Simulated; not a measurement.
# Ru2F6, r2SCAN with spin-orbit coupling: a self-consistent calculation at fixed positions

Program: an electronic-structure code (development build), plane waves with its own PAW datasets. The cell matches entry 2310598 of the Crystallography Open Database, at 1.040 times its volume per atom.

## Input

Lengths are in Å, energies in eV and positions fractional. Keys for the starting density, mixing and convergence are left out.

```yaml
crystal:
  lattice:
    - [0.0, -2.832301, 4.159297]
    - [2.310688, -1.637869, -4.159297]
    - [3.168564, 1.637869, 4.159297]
  atoms:
    - { symbol: Ru, position: [0.0, 0.0, 0.0], spin: 2, spin_axis: [0.0, -0.56285, 0.82656] }
    - { symbol: Ru, position: [0.5, 0.5, 0.5], spin: 2, spin_axis: [0.0, -0.56285, 0.82656] }
    - { symbol: F, position: [0.4, 0.9, 0.75] }
    - { symbol: F, position: [0.1, 0.25, 0.75] }
    - { symbol: F, position: [0.75, 0.6, 0.75] }
    - { symbol: F, position: [0.6, 0.1, 0.25] }
    - { symbol: F, position: [0.9, 0.75, 0.25] }
    - { symbol: F, position: [0.25, 0.4, 0.25] }
kpoints:
  mp_grid: { grid: [4, 4, 4], shift: [0.0, 0.0, 0.0] }
magnetization:
  noncollinear: true
  spin_orbit: true
scf:
  occupations: { method: fermi_dirac }
hamiltonian:
  pseudopotentials: { kind: paw_fr }
  xc: r2scan
basis:
  ecutwfc: 500
```

## Result

- Free energy: -16624.1694 eV per cell, -2078.0212 eV per atom (its zero depends on the PAW datasets)
- Energy extrapolated to zero smearing: -16624.1196 eV per cell
- Valence electrons: 74
- k-points at the start of the run: 36
- Spin: spinor wavefunctions
- Total spin moment of the cell: about (0.0, -1.1, 1.6) μB

Electrons near each atom are the smooth valence density's integral over a sphere (radii in Å: Ru 1.40, F 0.96). The spheres may overlap, only waves up to 11 Å⁻¹ are summed, and the values aren't ionic charges. The spin moments are the program's own, under a smooth weight round each atom that overlaps its neighbours', so an atom can show some of a neighbour's spin and they needn't add up to the total.

| Atom | Electrons | Spin moment (x, y, z), μB |
|---|---|---|
| Ru 1 | 15.23 | -0.01, -0.40, 0.60 |
| Ru 2 | 15.23 | 0.01, -0.41, 0.59 |
| F 3 | 6.74 | 0.00, -0.07, 0.10 |
| F 4 | 6.74 | 0.00, -0.07, 0.10 |
| F 5 | 6.74 | 0.00, -0.07, 0.10 |
| F 6 | 6.74 | 0.00, -0.07, 0.10 |
| F 7 | 6.74 | 0.00, -0.07, 0.10 |
| F 8 | 6.74 | 0.00, -0.07, 0.10 |

Long-wave Fourier components of the smooth valence density, as its integral over the cell times exp(-iG·r), in electrons:

| h k l | d, Å | Re | Im |
|---|---|---|---|
| 1 0 1 | 3.695 | 24.0 | 0.00 |
| 1 -1 0 | 3.695 | 24.0 | 0.00 |
| 0 1 -1 | 3.695 | 24.0 | 0.00 |
| 1 0 -1 | 2.721 | 15.6 | 0.00 |
| 0 1 1 | 2.721 | 15.6 | 0.00 |
| 1 -1 2 | 2.721 | 15.6 | 0.00 |
| 1 1 0 | 2.516 | 1.43 | 0.00 |
| 2 -1 1 | 2.516 | 1.43 | 0.00 |
| 1 -2 1 | 2.516 | 1.43 | 0.00 |
| 0 0 2 | 2.323 | -12.9 | 0.00 |
| 2 -1 0 | 2.212 | 22.5 | 0.00 |
| 1 1 -1 | 2.212 | -22.5 | 0.00 |
| 1 1 1 | 2.212 | 22.5 | 0.00 |
| 1 -2 0 | 2.212 | -22.5 | 0.00 |

This state isn't known to be the ground state.
